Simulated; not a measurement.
# Ir4Ge4Ce4, PBE: a self-consistent calculation at fixed positions

Program: an electronic-structure code (development build), plane waves with its own PAW datasets. The cell is a crystal's, with a point defect. It was generated, and needn't be a real material.

## Input

Lengths are in Å, energies in eV and positions fractional. Keys for the starting density, mixing and convergence are left out.

```yaml
crystal:
  lattice:
    - [7.165858, -0.017977, 0.030858]
    - [-0.011119, 4.42487, 0.034603]
    - [0.033044, 0.059908, 7.778817]
  atoms:
    - { symbol: Ir, position: [0.301525, 0.254251, 0.411448] }
    - { symbol: Ge, position: [0.192412, 0.750124, 0.909456] }
    - { symbol: Ge, position: [0.808744, 0.263546, 0.074672] }
    - { symbol: Ge, position: [0.665737, 0.745249, 0.581207] }
    - { symbol: Ir, position: [0.696694, 0.236839, 0.413081] }
    - { symbol: Ge, position: [0.796872, 0.765313, 0.89638] }
    - { symbol: Ir, position: [0.209926, 0.267281, 0.099445] }
    - { symbol: Ir, position: [0.294336, 0.73905, 0.599144] }
    - { symbol: Ce, position: [0.985458, 0.23866, 0.704595] }
    - { symbol: Ce, position: [0.503465, 0.749266, 0.202721] }
    - { symbol: Ce, position: [0.474092, 0.244997, 0.820441] }
    - { symbol: Ce, position: [0.015028, 0.724417, 0.304532] }
kpoints:
  mp_grid: { grid: [3, 4, 3], shift: [0.0, 0.5, 0.5] }
magnetization:
  spin_polarized: false
scf:
  occupations: { method: fermi_dirac }
  lower_state_search: "off"
hamiltonian:
  pseudopotentials: { kind: paw }
  xc: pbe
basis:
  ecutwfc: 420
```

## Result

- Free energy: -91231.3594 eV per cell, -7602.6133 eV per atom (its zero depends on the PAW datasets)
- Energy extrapolated to zero smearing: -91231.0345 eV per cell
- Valence electrons: 172
- k-points at the start of the run: 18
- Spin: not polarised

Electrons near each atom are the smooth valence density's integral over a sphere (radii in Å: Ir 1.40, Ge 1.40, Ce 1.40). The spheres may overlap, only waves up to 11 Å⁻¹ are summed, and the values aren't ionic charges.

| Atom | Electrons |
|---|---|
| Ir 1 | 16.01 |
| Ge 2 | 13.15 |
| Ge 3 | 13.02 |
| Ge 4 | 13.11 |
| Ir 5 | 15.92 |
| Ge 6 | 13.12 |
| Ir 7 | 16.05 |
| Ir 8 | 16.02 |
| Ce 9 | 9.40 |
| Ce 10 | 9.42 |
| Ce 11 | 9.46 |
| Ce 12 | 9.36 |

Long-wave Fourier components of the smooth valence density, as the integral over the cell of the density times exp(-iG·r), in electrons:

| h k l | d, Å | Re | Im |
|---|---|---|---|
| 0 0 1 | 7.778 | -3.92 | -1.30 |
| 1 0 0 | 7.166 | -3.86 | -7.71 |
| 1 0 1 | 5.293 | 17.0 | 0.65 |
| 1 0 -1 | 5.248 | 19.4 | -0.65 |
| 0 1 0 | 4.424 | -2.28 | -3.30 |
| 0 0 2 | 3.889 | 18.4 | 3.04 |
| 0 1 1 | 3.872 | -25.9 | 0.92 |
| 0 1 -1 | 3.820 | 25.1 | -4.07 |
| 1 -1 0 | 3.773 | -1.35 | 4.38 |
| 1 1 0 | 3.756 | -0.45 | 2.19 |
| 2 0 0 | 3.583 | -44.9 | -1.35 |
| 1 0 2 | 3.430 | -6.81 | 3.74 |
| 1 -1 -1 | 3.407 | 2.27 | -1.11 |
| 1 1 1 | 3.406 | -0.51 | 5.17 |

This state isn't known to be the ground state. Spin polarisation was switched off, and a magnetic state may lie much lower.
